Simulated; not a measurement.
# NiSi3P4, a composed functional: a self-consistent calculation at fixed positions

Program: an electronic-structure code (development build), plane waves with its own PAW datasets. The cell is disordered. It was generated, and needn't be a real material.

## Input

Lengths are in Å, energies in eV and positions fractional. Keys for the starting density, mixing and convergence are left out.

```yaml
crystal:
  lattice:
    - [4.881431, -0.197628, -0.658164]
    - [0.37351, 4.937553, 0.406727]
    - [0.416355, 0.729849, 5.827731]
  atoms:
    - { symbol: Ni, position: [0.991527, 0.45019, 0.744458] }
    - { symbol: Si, position: [0.430891, 0.287895, 0.541973] }
    - { symbol: P, position: [0.195794, 0.642709, 0.199772] }
    - { symbol: P, position: [0.722231, 0.049387, 0.978169] }
    - { symbol: P, position: [0.273732, 0.158526, 0.130717] }
    - { symbol: P, position: [0.890686, 0.193845, 0.390103] }
    - { symbol: Si, position: [0.150682, 0.929722, 0.78123] }
    - { symbol: Si, position: [0.689554, 0.719853, 0.366773] }
kpoints:
  mp_grid: { grid: [4, 4, 3], shift: [0.5, 0.5, 0.5] }
magnetization:
  spin_polarized: false
scf:
  occupations: { method: fermi_dirac, width: 0.0111 }
  lower_state_search: "off"
hamiltonian:
  pseudopotentials: { kind: paw }
  xc:
    exchange: { pbe: { weight: 1.0, kappa: 1.258, mu: 0.2333 } }
    correlation: pbe
total_charge: 1
basis:
  ecutwfc: 420
```

## Result

- Free energy: -10817.8015 eV per cell, -1352.2252 eV per atom (its zero depends on the PAW datasets)
- Energy extrapolated to zero smearing: -10817.8003 eV per cell
- Valence electrons: 49
- k-points at the start of the run: 24
- Spin: not polarised

Electrons near each atom are the smooth valence density's integral over a sphere (radii in Å: Ni 1.38, Si 1.40, P 1.39). The spheres may overlap, only waves up to 11 Å⁻¹ are summed, and the values aren't ionic charges.

| Atom | Electrons |
|---|---|
| Ni 1 | 17.27 |
| Si 2 | 3.10 |
| P 3 | 4.31 |
| P 4 | 4.25 |
| P 5 | 4.36 |
| P 6 | 4.36 |
| Si 7 | 3.13 |
| Si 8 | 3.03 |

Long-wave Fourier components of the smooth valence density, as its integral over the cell times exp(-iG·r), in electrons:

| h k l | d, Å | Re | Im |
|---|---|---|---|
| 0 0 1 | 5.742 | -0.04 | 9.76 |
| 1 0 0 | 4.915 | 16.9 | -0.90 |
| 0 1 0 | 4.854 | -10.0 | -8.17 |
| 0 1 1 | 4.167 | 8.60 | -11.2 |
| 1 0 -1 | 3.878 | 1.09 | -16.1 |
| 1 0 1 | 3.605 | -1.93 | 12.1 |
| 1 1 0 | 3.522 | -12.3 | -3.14 |
| 1 -1 0 | 3.389 | -13.5 | 4.74 |
| 0 1 -1 | 3.372 | -1.23 | 12.9 |
| 1 -1 -1 | 3.211 | 0.51 | 13.0 |
| 1 1 1 | 3.147 | 4.51 | -10.1 |
| 1 1 -1 | 2.876 | -5.00 | 13.5 |
| 0 0 2 | 2.871 | -13.0 | -0.70 |
| 0 1 2 | 2.738 | 12.9 | 3.25 |

This state isn't known to be the ground state.
